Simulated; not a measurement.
# HfC2N2, PBE: a self-consistent calculation at fixed positions

Program: an electronic-structure code (development build), plane waves with its own PAW datasets. The system is an isolated atom, molecule or cluster in a periodic box.

## Input

Lengths are in Å, energies in eV and positions fractional. Keys for the starting density, mixing and convergence are left out.

```yaml
crystal:
  lattice:
    - [10.018886, 0.0, 0.0]
    - [0.0, 13.221393, 0.0]
    - [0.0, 0.0, 8.625246]
  atoms:
    - { symbol: Hf, position: [0.496902418, 0.504094102, 0.499391181] }
    - { symbol: C, position: [0.392561319, 0.653422429, 0.443691631] }
    - { symbol: "N", position: [0.352759404, 0.732686548, 0.409757182] }
    - { symbol: C, position: [0.60406434, 0.338514114, 0.564692103] }
    - { symbol: "N", position: [0.647240596, 0.267313452, 0.590242818] }
kpoints:
  mp_grid: { grid: [1, 1, 1], shift: [0.0, 0.0, 0.0] }
magnetization:
  spin_polarized: false
scf:
  occupations: { method: fermi_dirac }
  lower_state_search: "off"
hamiltonian:
  pseudopotentials: { kind: paw }
  xc: pbe
basis:
  ecutwfc: 420
```

## Result

- Free energy: -16983.5848 eV per cell, -3396.7170 eV per atom (its zero depends on the PAW datasets)
- Energy extrapolated to zero smearing: -16983.5590 eV per cell
- Valence electrons: 44
- k-points at the start of the run: 1
- Spin: not polarised

Electrons near each atom are the smooth valence density's integral over a sphere (radii in Å: Hf 1.40, C 1.06, N 1.02). The spheres may overlap, only waves up to 11 Å⁻¹ are summed, and the values aren't ionic charges.

| Atom | Electrons |
|---|---|
| Hf 1 | 23.47 |
| C 2 | 4.65 |
| N 3 | 5.18 |
| C 4 | 5.01 |
| N 5 | 5.49 |

Long-wave Fourier components of the smooth valence density, as its integral over the cell times exp(-iG·r), in electrons:

| h k l | d, Å | Re | Im |
|---|---|---|---|
| 0 1 0 | 13.221 | -30.1 | 0.45 |
| 1 0 0 | 10.019 | -36.4 | -0.47 |
| 0 0 1 | 8.625 | -39.3 | 0.14 |
| 1 1 0 | 7.985 | 39.2 | 0.14 |
| 1 -1 0 | 7.985 | 15.9 | 1.04 |
| 0 1 1 | 7.224 | 35.4 | -0.46 |
| 0 1 -1 | 7.224 | 20.5 | -0.54 |
| 0 2 0 | 6.611 | 10.9 | -1.32 |
| 1 0 1 | 6.537 | 27.3 | 0.40 |
| 1 0 -1 | 6.537 | 38.8 | 0.59 |
| 1 1 1 | 5.860 | -38.7 | -0.01 |
| 1 1 -1 | 5.860 | -31.9 | -0.18 |
| 1 -1 1 | 5.860 | -10.3 | -1.22 |
| 1 -1 -1 | 5.860 | -22.2 | -0.89 |

This state isn't known to be the ground state.
